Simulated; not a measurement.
# Sb2Pd4Pr2SO4Zn, r2SCAN: a self-consistent calculation at fixed positions

Program: an electronic-structure code (development build), plane waves with its own PAW datasets. The cell is a stack of two films. It was generated, and needn't be a real material.

## Input

Lengths are in Å, energies in eV and positions fractional. Keys for the starting density, mixing and convergence are left out.

```yaml
crystal:
  lattice:
    - [5.143478, 0.031152, 0.071993]
    - [2.598717, 4.212343, -0.049862]
    - [0.17835, -0.245604, 11.782408]
  atoms:
    - { symbol: Sb, position: [0.392585, 0.959523, 0.036872] }
    - { symbol: Sb, position: [0.731535, 0.295463, 0.349029] }
    - { symbol: Pd, position: [0.728538, 0.288221, 0.116982] }
    - { symbol: Pd, position: [0.070399, 0.612975, 0.427002] }
    - { symbol: Pd, position: [0.397118, 0.955216, 0.272419] }
    - { symbol: Pd, position: [0.734008, 0.299757, 0.58405] }
    - { symbol: Pr, position: [0.0684, 0.62775, 0.192238] }
    - { symbol: Pr, position: [0.398741, 0.96702, 0.507913] }
    - { symbol: S, position: [0.752788, 0.467012, 0.920593] }
    - { symbol: O, position: [0.590543, 0.304913, 0.879025] }
    - { symbol: O, position: [0.066846, 0.313003, 0.877585] }
    - { symbol: O, position: [0.59492, 0.786397, 0.882201] }
    - { symbol: O, position: [0.399207, 0.148979, 0.697503] }
    - { symbol: Zn, position: [0.410541, 0.146855, 0.833917] }
kpoints:
  mp_grid: { grid: [4, 4, 2], shift: [0.5, 0.0, 0.0] }
magnetization:
  spin_polarized: false
scf:
  occupations: { method: fermi_dirac }
  lower_state_search: standard
hamiltonian:
  pseudopotentials: { kind: paw }
  xc: r2scan
basis:
  ecutwfc: 500
```

## Result

- Free energy: -61334.8251 eV per cell, -4381.0589 eV per atom (its zero depends on the PAW datasets)
- Energy extrapolated to zero smearing: -61334.5162 eV per cell
- Valence electrons: 170
- k-points at the start of the run: 16
- Spin: not polarised

Electrons near each atom are the smooth valence density's integral over a sphere (radii in Å: Sb 1.40, Pd 1.40, Pr 1.40, S 1.32, O 0.95, Zn 1.40). The spheres may overlap, only waves up to 11 Å⁻¹ are summed, and the values aren't ionic charges.

| Atom | Electrons |
|---|---|
| Sb 1 | 13.40 |
| Sb 2 | 13.16 |
| Pd 3 | 17.35 |
| Pd 4 | 17.31 |
| Pd 5 | 17.40 |
| Pd 6 | 17.14 |
| Pr 7 | 10.49 |
| Pr 8 | 10.43 |
| S 9 | 9.34 |
| O 10 | 6.15 |
| O 11 | 6.28 |
| O 12 | 6.32 |
| O 13 | 5.77 |
| Zn 14 | 15.93 |

Long-wave Fourier components of the smooth valence density, as its integral over the cell times exp(-iG·r), in electrons:

| h k l | d, Å | Re | Im |
|---|---|---|---|
| 0 0 1 | 11.771 | -0.81 | -23.2 |
| 0 0 2 | 5.886 | 7.26 | 12.2 |
| 1 1 0 | 4.410 | -6.99 | -14.8 |
| 1 0 0 | 4.357 | -27.6 | 8.54 |
| 0 1 0 | 4.194 | 7.85 | -32.0 |
| 1 0 1 | 4.150 | -15.4 | -12.1 |
| 1 1 1 | 4.134 | -9.68 | -23.4 |
| 1 1 -1 | 4.125 | -6.78 | -0.88 |
| 1 0 -1 | 4.026 | -13.3 | 10.9 |
| 0 1 -1 | 4.003 | -8.44 | -5.96 |
| 0 0 3 | 3.924 | -15.4 | 8.40 |
| 0 1 1 | 3.900 | 25.3 | -3.16 |
| 1 0 2 | 3.583 | 19.1 | 8.43 |
| 1 1 2 | 3.535 | 4.33 | -29.0 |

This state isn't known to be the ground state.
